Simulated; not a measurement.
# Mn4Co4Si4, r2SCAN: a self-consistent calculation at fixed positions

Program: an electronic-structure code (development build), plane waves with its own PAW datasets. The cell matches entry 1009072 of the Crystallography Open Database, at 1.031 times its volume per atom.

## Input

Lengths are in Å, energies in eV and positions fractional. Keys for the starting density, mixing and convergence are left out.

```yaml
crystal:
  lattice:
    - [5.916932, 0.0, 0.0]
    - [0.0, 3.725775, 0.0]
    - [0.0, 0.0, 6.925632]
  atoms:
    - { symbol: Mn, position: [0.9807, 0.25, 0.1701] }
    - { symbol: Mn, position: [0.5193, 0.75, 0.6701] }
    - { symbol: Mn, position: [0.4807, 0.25, 0.3299] }
    - { symbol: Mn, position: [0.0193, 0.75, 0.8299] }
    - { symbol: Co, position: [0.1834, 0.25, 0.5706] }
    - { symbol: Co, position: [0.3166, 0.75, 0.0706] }
    - { symbol: Co, position: [0.6834, 0.25, 0.9294] }
    - { symbol: Co, position: [0.8166, 0.75, 0.4294] }
    - { symbol: Si, position: [0.7709, 0.25, 0.6167] }
    - { symbol: Si, position: [0.7291, 0.75, 0.1167] }
    - { symbol: Si, position: [0.2709, 0.25, 0.8833] }
    - { symbol: Si, position: [0.2291, 0.75, 0.3833] }
kpoints:
  mp_grid: { grid: [3, 5, 3], shift: [0.0, 0.0, 0.0] }
magnetization:
  spin_polarized: false
scf:
  occupations: { method: tetrahedron }
  lower_state_search: "off"
hamiltonian:
  pseudopotentials: { kind: paw }
  xc: r2scan
basis:
  ecutwfc: 500
```

## Result

- Free energy: -38695.3794 eV per cell, -3224.6150 eV per atom (its zero depends on the PAW datasets)
- Valence electrons: 144
- k-points at the start of the run: 12
- Spin: not polarised

Electrons near each atom are the smooth valence density's integral over a sphere (radii in Å: Mn 1.40, Co 1.39, Si 1.40). The spheres may overlap, only waves up to 11 Å⁻¹ are summed, and the values aren't ionic charges.

| Atom | Electrons |
|---|---|
| Mn 1 | 14.54 |
| Mn 2 | 14.54 |
| Mn 3 | 14.54 |
| Mn 4 | 14.54 |
| Co 5 | 17.15 |
| Co 6 | 17.15 |
| Co 7 | 17.15 |
| Co 8 | 17.15 |
| Si 9 | 3.89 |
| Si 10 | 3.89 |
| Si 11 | 3.89 |
| Si 12 | 3.89 |

Long-wave Fourier components of the smooth valence density, as its integral over the cell times exp(-iG·r), in electrons:

| h k l | d, Å | Re | Im |
|---|---|---|---|
| 1 0 1 | 4.499 | 1.57 | 0.00 |
| 1 0 -1 | 4.499 | 1.57 | 0.00 |
| 0 0 2 | 3.463 | 10.6 | 0.00 |
| 0 1 1 | 3.281 | -12.1 | 0.00 |
| 0 1 -1 | 3.281 | 12.1 | 0.00 |
| 1 0 2 | 2.989 | -27.3 | 0.00 |
| 1 0 -2 | 2.989 | 27.3 | 0.00 |
| 2 0 0 | 2.958 | 2.31 | 0.00 |
| 1 1 1 | 2.869 | 40.4 | 0.00 |
| 1 1 -1 | 2.869 | 40.4 | 0.00 |
| 1 -1 1 | 2.869 | -40.4 | 0.00 |
| 1 -1 -1 | 2.869 | -40.4 | 0.00 |
| 2 0 1 | 2.721 | 23.2 | 0.00 |
| 2 0 -1 | 2.721 | -23.2 | 0.00 |

This state isn't known to be the ground state.
